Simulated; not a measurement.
# YAs, PBEsol with spin-orbit coupling: a self-consistent calculation at fixed positions

Program: an electronic-structure code (development build), plane waves with its own PAW datasets. The cell is a known structure type with other elements put in, at an estimated volume. It was generated, and needn't be a real material.

## Input

Lengths are in Å, energies in eV and positions fractional. Keys for the starting density, mixing and convergence are left out.

```yaml
crystal:
  lattice:
    - [0.0, 2.975994, 2.975994]
    - [2.975994, 0.0, 2.975994]
    - [2.975994, 2.975994, 0.0]
  atoms:
    - { symbol: "Y", position: [0.0, 0.0, 0.0] }
    - { symbol: As, position: [0.5, 0.5, 0.5] }
kpoints:
  mp_grid: { grid: [5, 5, 5], shift: [0.0, 0.0, 0.0] }
magnetization:
  noncollinear: true
  spin_orbit: true
scf:
  occupations: { method: fermi_dirac }
hamiltonian:
  pseudopotentials: { kind: paw_fr }
  xc: pbesol
basis:
  ecutwfc: 420
```

## Result

- Free energy: -8611.9822 eV per cell, -4305.9911 eV per atom (its zero depends on the PAW datasets)
- Energy extrapolated to zero smearing: -8611.9765 eV per cell
- Valence electrons: 26
- k-points at the start of the run: 10
- Spin: spinor wavefunctions, with every site's spin moment under 0.01 μB

Electrons near each atom are the smooth valence density's integral over a sphere (radii in Å: Y 1.40, As 1.40). The spheres may overlap, only waves up to 11 Å⁻¹ are summed, and the values aren't ionic charges.

| Atom | Electrons |
|---|---|
| Y 1 | 8.76 |
| As 2 | 14.18 |

Long-wave Fourier components of the smooth valence density, as its integral over the cell times exp(-iG·r), in electrons:

| h k l | d, Å | Re | Im |
|---|---|---|---|
| 0 0 1 | 3.436 | -5.01 | 0.00 |
| 0 1 0 | 3.436 | -5.01 | 0.00 |
| 1 0 0 | 3.436 | -5.01 | 0.00 |
| 1 1 1 | 3.436 | -5.01 | 0.00 |
| 0 1 1 | 2.976 | 15.2 | 0.00 |
| 1 0 1 | 2.976 | 15.2 | 0.00 |
| 1 1 0 | 2.976 | 15.2 | 0.00 |
| 0 1 -1 | 2.104 | 10.6 | 0.00 |
| 1 0 -1 | 2.104 | 10.6 | 0.00 |
| 1 1 2 | 2.104 | 10.6 | 0.00 |
| 1 2 1 | 2.104 | 10.6 | 0.00 |
| 1 -1 0 | 2.104 | 10.6 | 0.00 |
| 2 1 1 | 2.104 | 10.6 | 0.00 |
| 0 1 2 | 1.795 | -4.04 | 0.00 |

This state isn't known to be the ground state.
